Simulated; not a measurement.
# Se4Al2Hg, PBEsol: a self-consistent calculation at fixed positions

Program: an electronic-structure code (development build), plane waves with its own PAW datasets. The cell is a known structure type with other elements put in, then strained and with its atoms displaced. It was generated, and needn't be a real material.

## Input

Lengths are in Å, energies in eV and positions fractional. Keys for the starting density, mixing and convergence are left out.

```yaml
crystal:
  lattice:
    - [0.002368, 5.695173, -0.012292]
    - [5.720079, 0.002368, -0.012062]
    - [2.872432, 2.860192, -5.339447]
  atoms:
    - { symbol: Se, position: [0.379158, 0.447039, 0.744674] }
    - { symbol: Se, position: [0.612297, 0.122148, 0.248791] }
    - { symbol: Se, position: [0.847926, 0.861277, 0.744236] }
    - { symbol: Se, position: [0.095191, 0.576852, 0.316127] }
    - { symbol: Al, position: [0.851676, 0.243352, 0.524515] }
    - { symbol: Al, position: [0.487721, 0.501771, 0.014289] }
    - { symbol: Hg, position: [0.98638, 0.994512, 0.977188] }
kpoints:
  mp_grid: { grid: [4, 4, 4], shift: [0.5, 0.5, 0.5] }
magnetization:
  spin_polarized: false
scf:
  occupations: { method: gaussian, width: 0.0184 }
  lower_state_search: "off"
hamiltonian:
  pseudopotentials: { kind: paw }
  xc: pbesol
basis:
  ecutwfc: 420
```

## Result

- Free energy: -36414.0275 eV per cell, -5202.0039 eV per atom (its zero depends on the PAW datasets)
- Energy extrapolated to zero smearing: -36414.0275 eV per cell
- Valence electrons: 90
- k-points at the start of the run: 32
- Spin: not polarised

Electrons near each atom are the smooth valence density's integral over a sphere (radii in Å: Se 1.40, Al 1.40, Hg 1.40). The spheres may overlap, only waves up to 11 Å⁻¹ are summed, and the values aren't ionic charges.

| Atom | Electrons |
|---|---|
| Se 1 | 15.02 |
| Se 2 | 15.07 |
| Se 3 | 15.48 |
| Se 4 | 15.39 |
| Al 5 | 3.20 |
| Al 6 | 2.40 |
| Hg 7 | 18.70 |

Long-wave Fourier components of the smooth valence density, as its integral over the cell times exp(-iG·r), in electrons:

| h k l | d, Å | Re | Im |
|---|---|---|---|
| 0 0 1 | 5.327 | 10.2 | 3.65 |
| 0 1 1 | 5.048 | 10.3 | -1.27 |
| 1 0 1 | 5.032 | 9.00 | 3.83 |
| 0 1 0 | 5.031 | 8.59 | 1.79 |
| 1 0 0 | 5.014 | 14.7 | 5.42 |
| 1 1 1 | 4.037 | 16.5 | 8.88 |
| 1 -1 0 | 4.034 | 14.1 | 8.56 |
| 1 1 2 | 3.227 | 9.65 | -38.7 |
| 1 -1 1 | 3.216 | 12.5 | 44.9 |
| 1 -1 -1 | 3.216 | 23.2 | -45.7 |
| 1 1 0 | 3.208 | 9.92 | 43.7 |
| 0 1 2 | 3.023 | 9.76 | -4.24 |
| 1 0 2 | 3.019 | 20.3 | 7.33 |
| 0 1 -1 | 3.011 | 23.8 | -1.23 |

This state isn't known to be the ground state.
